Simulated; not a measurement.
# ThB6, PBE: a self-consistent calculation at fixed positions

Program: an electronic-structure code (development build), plane waves with its own PAW datasets. The cell is strained, with displaced atoms. It was generated, and needn't be a real material.

## Input

Lengths are in Å, energies in eV and positions fractional. Keys for the starting density, mixing and convergence are left out.

```yaml
crystal:
  lattice:
    - [3.93381, 0.050451, -0.020132]
    - [0.050451, 4.333007, 0.059116]
    - [-0.020132, 0.059116, 4.075683]
  atoms:
    - { symbol: Th, position: [0.497026, 0.499332, 0.507291] }
    - { symbol: B, position: [0.295957, 0.99906, 0.998346] }
    - { symbol: B, position: [0.00173, 0.291504, 0.003948] }
    - { symbol: B, position: [0.693786, 0.99557, 0.006772] }
    - { symbol: B, position: [0.003093, 0.702296, 0.997693] }
    - { symbol: B, position: [0.999486, 0.004015, 0.303088] }
    - { symbol: B, position: [0.997577, 0.999535, 0.699849] }
kpoints:
  mp_grid: { grid: [5, 4, 5], shift: [0.0, 0.5, 0.0] }
magnetization:
  spin_polarized: false
scf:
  occupations: { method: fermi_dirac, width: 0.0861 }
  lower_state_search: "off"
hamiltonian:
  pseudopotentials: { kind: paw }
  xc: pbe
basis:
  ecutwfc: 420
```

## Result

- Free energy: -14171.9321 eV per cell, -2024.5617 eV per atom (its zero depends on the PAW datasets)
- Energy extrapolated to zero smearing: -14171.9052 eV per cell
- Valence electrons: 30
- k-points at the start of the run: 50
- Spin: not polarised

Electrons near each atom are the smooth valence density's integral over a sphere (radii in Å: Th 1.40, B 1.15). The spheres may overlap, only waves up to 11 Å⁻¹ are summed, and the values aren't ionic charges.

| Atom | Electrons |
|---|---|
| Th 1 | 8.54 |
| B 2 | 3.89 |
| B 3 | 3.54 |
| B 4 | 3.78 |
| B 5 | 3.49 |
| B 6 | 3.73 |
| B 7 | 3.72 |

Long-wave Fourier components of the smooth valence density, as its integral over the cell times exp(-iG·r), in electrons:

| h k l | d, Å | Re | Im |
|---|---|---|---|
| 0 1 0 | 4.331 | 0.61 | -0.03 |
| 0 0 1 | 4.074 | 0.54 | 0.22 |
| 1 0 0 | 3.933 | 0.58 | -0.18 |
| 0 1 1 | 3.010 | 4.95 | -0.16 |
| 1 1 0 | 2.948 | 4.79 | 0.02 |
| 0 1 -1 | 2.926 | 4.82 | 0.26 |
| 1 -1 0 | 2.876 | 4.55 | 0.12 |
| 1 0 -1 | 2.845 | 4.17 | 0.12 |
| 1 0 1 | 2.815 | 4.17 | -0.17 |
| 1 1 1 | 2.401 | -4.05 | 0.02 |
| 1 -1 -1 | 2.380 | -3.98 | -0.15 |
| 1 1 -1 | 2.376 | -3.85 | -0.21 |
| 1 -1 1 | 2.321 | -3.44 | 0.06 |
| 0 2 0 | 2.165 | 3.34 | -0.02 |

This state isn't known to be the ground state.
